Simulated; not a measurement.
# AsSn2Mg2, PBE: a self-consistent calculation at fixed positions

Program: an electronic-structure code (development build), plane waves with its own PAW datasets. The cell is a known structure type with other elements put in, then strained and with its atoms displaced. It was generated, and needn't be a real material.

## Input

Lengths are in Å, energies in eV and positions fractional. Keys for the starting density, mixing and convergence are left out.

```yaml
crystal:
  lattice:
    - [2.159421, 3.795303, -0.011008]
    - [-2.304781, 3.879227, -0.052628]
    - [0.067331, -0.059438, 7.400187]
  atoms:
    - { symbol: As, position: [0.0058, 0.010194, 0.013388] }
    - { symbol: Sn, position: [0.685811, 0.649826, 0.245701] }
    - { symbol: Sn, position: [0.320132, 0.343708, 0.767362] }
    - { symbol: Mg, position: [0.653812, 0.678279, 0.631243] }
    - { symbol: Mg, position: [0.327941, 0.308238, 0.36324] }
kpoints:
  mp_grid: { grid: [5, 5, 3], shift: [0.0, 0.5, 0.5] }
magnetization:
  spin_polarized: false
scf:
  occupations: { method: fermi_dirac }
  lower_state_search: "off"
hamiltonian:
  pseudopotentials: { kind: paw }
  xc: pbe
basis:
  ecutwfc: 420
```

## Result

- Free energy: -20751.0943 eV per cell, -4150.2189 eV per atom (its zero depends on the PAW datasets)
- Energy extrapolated to zero smearing: -20751.0478 eV per cell
- Valence electrons: 63
- k-points at the start of the run: 38
- Spin: not polarised

Electrons near each atom are the smooth valence density's integral over a sphere (radii in Å: As 1.40, Sn 1.40, Mg 1.40). The spheres may overlap, only waves up to 11 Å⁻¹ are summed, and the values aren't ionic charges.

| Atom | Electrons |
|---|---|
| As 1 | 13.68 |
| Sn 2 | 12.34 |
| Sn 3 | 12.29 |
| Mg 4 | 9.02 |
| Mg 5 | 9.06 |

Long-wave Fourier components of the smooth valence density, as its integral over the cell times exp(-iG·r), in electrons:

| h k l | d, Å | Re | Im |
|---|---|---|---|
| 0 0 1 | 7.399 | 3.25 | -1.44 |
| 0 1 0 | 3.921 | -6.00 | -1.22 |
| 1 1 0 | 3.835 | -7.61 | -2.07 |
| 1 0 0 | 3.795 | -4.60 | -0.72 |
| 0 0 2 | 3.699 | -9.53 | -0.38 |
| 0 1 -1 | 3.499 | 9.53 | -0.40 |
| 0 1 1 | 3.431 | 18.6 | -2.26 |
| 1 1 -1 | 3.427 | 22.4 | 0.17 |
| 1 0 1 | 3.387 | 22.2 | -2.57 |
| 1 1 1 | 3.383 | 9.28 | 0.40 |
| 1 0 -1 | 3.366 | 8.52 | 0.72 |
| 0 1 -2 | 2.723 | 4.37 | 1.58 |
| 1 1 -2 | 2.684 | 30.0 | 2.16 |
| 0 1 2 | 2.659 | 31.4 | -1.75 |

This state isn't known to be the ground state.
